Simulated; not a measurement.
# Eu2O3Gd, PBE with spin-orbit coupling: a self-consistent calculation at fixed positions

Program: an electronic-structure code (development build), plane waves with its own PAW datasets. The cell is a known structure type with other elements put in, at an estimated volume. It was generated, and needn't be a real material.

## Input

Lengths are in Å, energies in eV and positions fractional. Keys for the starting density, mixing and convergence are left out.

```yaml
crystal:
  lattice:
    - [0.0, 5.181481, 0.0]
    - [5.569947, -2.590741, 0.0]
    - [0.0, 0.0, -4.066061]
  atoms:
    - { symbol: Eu, position: [0.6595, 0.319, 0.5], spin: 7, spin_axis: [0.0, 0.0, -1.0] }
    - { symbol: Eu, position: [0.3405, 0.681, 0.5], spin: 7, spin_axis: [0.0, 0.0, -1.0] }
    - { symbol: O, position: [0.5, 0.0, 0.0] }
    - { symbol: O, position: [0.8569, 0.7138, 0.5] }
    - { symbol: O, position: [0.1431, 0.2862, 0.5] }
    - { symbol: Gd, position: [0.0, 0.0, 0.0], spin: 7, spin_axis: [0.0, 0.0, -1.0] }
kpoints:
  mp_grid: { grid: [4, 3, 5], shift: [0.5, 0.0, 0.0] }
magnetization:
  noncollinear: true
  spin_orbit: true
scf:
  occupations: { method: fermi_dirac, width: 0.0114 }
hamiltonian:
  pseudopotentials: { kind: paw_fr }
  xc: pbe
basis:
  ecutwfc: 420
```

## Result

- Free energy: -28604.3975 eV per cell, -4767.3996 eV per atom (its zero depends on the PAW datasets)
- Energy extrapolated to zero smearing: -28604.3953 eV per cell
- Valence electrons: 70
- k-points at the start of the run: 18
- Spin: spinor wavefunctions
- Total spin moment of the cell: about (0.0, 0.0, -20.8) μB

Electrons near each atom are the smooth valence density's integral over a sphere (radii in Å: Eu 1.40, O 0.95, Gd 1.40). The spheres may overlap, only waves up to 11 Å⁻¹ are summed, and the values aren't ionic charges. The spin moments are the program's own, under a smooth weight round each atom that overlaps its neighbours', so an atom can show some of a neighbour's spin and they needn't add up to the total.

| Atom | Electrons | Spin moment (x, y, z), μB |
|---|---|---|
| Eu 1 | 14.91 | 0.00, 0.00, -6.34 |
| Eu 2 | 14.91 | 0.00, 0.00, -6.34 |
| O 3 | 5.55 | 0.00, 0.00, -0.02 |
| O 4 | 5.63 | 0.00, 0.00, -0.11 |
| O 5 | 5.63 | 0.00, 0.00, -0.11 |
| Gd 6 | 15.61 | 0.00, 0.00, -6.53 |

Long-wave Fourier components of the smooth valence density, as its integral over the cell times exp(-iG·r), in electrons:

| h k l | d, Å | Re | Im |
|---|---|---|---|
| 0 1 0 | 5.570 | 6.13 | 0.00 |
| 1 0 0 | 4.698 | 1.13 | 0.00 |
| 1 -1 0 | 4.698 | 1.13 | 0.00 |
| 0 0 1 | 4.066 | -16.6 | 0.00 |
| 0 1 1 | 3.284 | 27.0 | 0.00 |
| 0 1 -1 | 3.284 | 27.0 | 0.00 |
| 1 0 1 | 3.075 | 11.0 | 0.00 |
| 1 0 -1 | 3.075 | 11.0 | 0.00 |
| 1 -1 1 | 3.075 | 11.0 | 0.00 |
| 1 -1 -1 | 3.075 | 11.0 | 0.00 |
| 1 1 0 | 3.018 | 17.1 | 0.00 |
| 1 -2 0 | 3.018 | 17.1 | 0.00 |
| 0 2 0 | 2.785 | -5.48 | 0.00 |
| 2 -1 0 | 2.591 | 38.3 | 0.00 |

A later search on this cell and these settings reached a state 4.8 meV per atom lower, so the state above isn't the ground state.
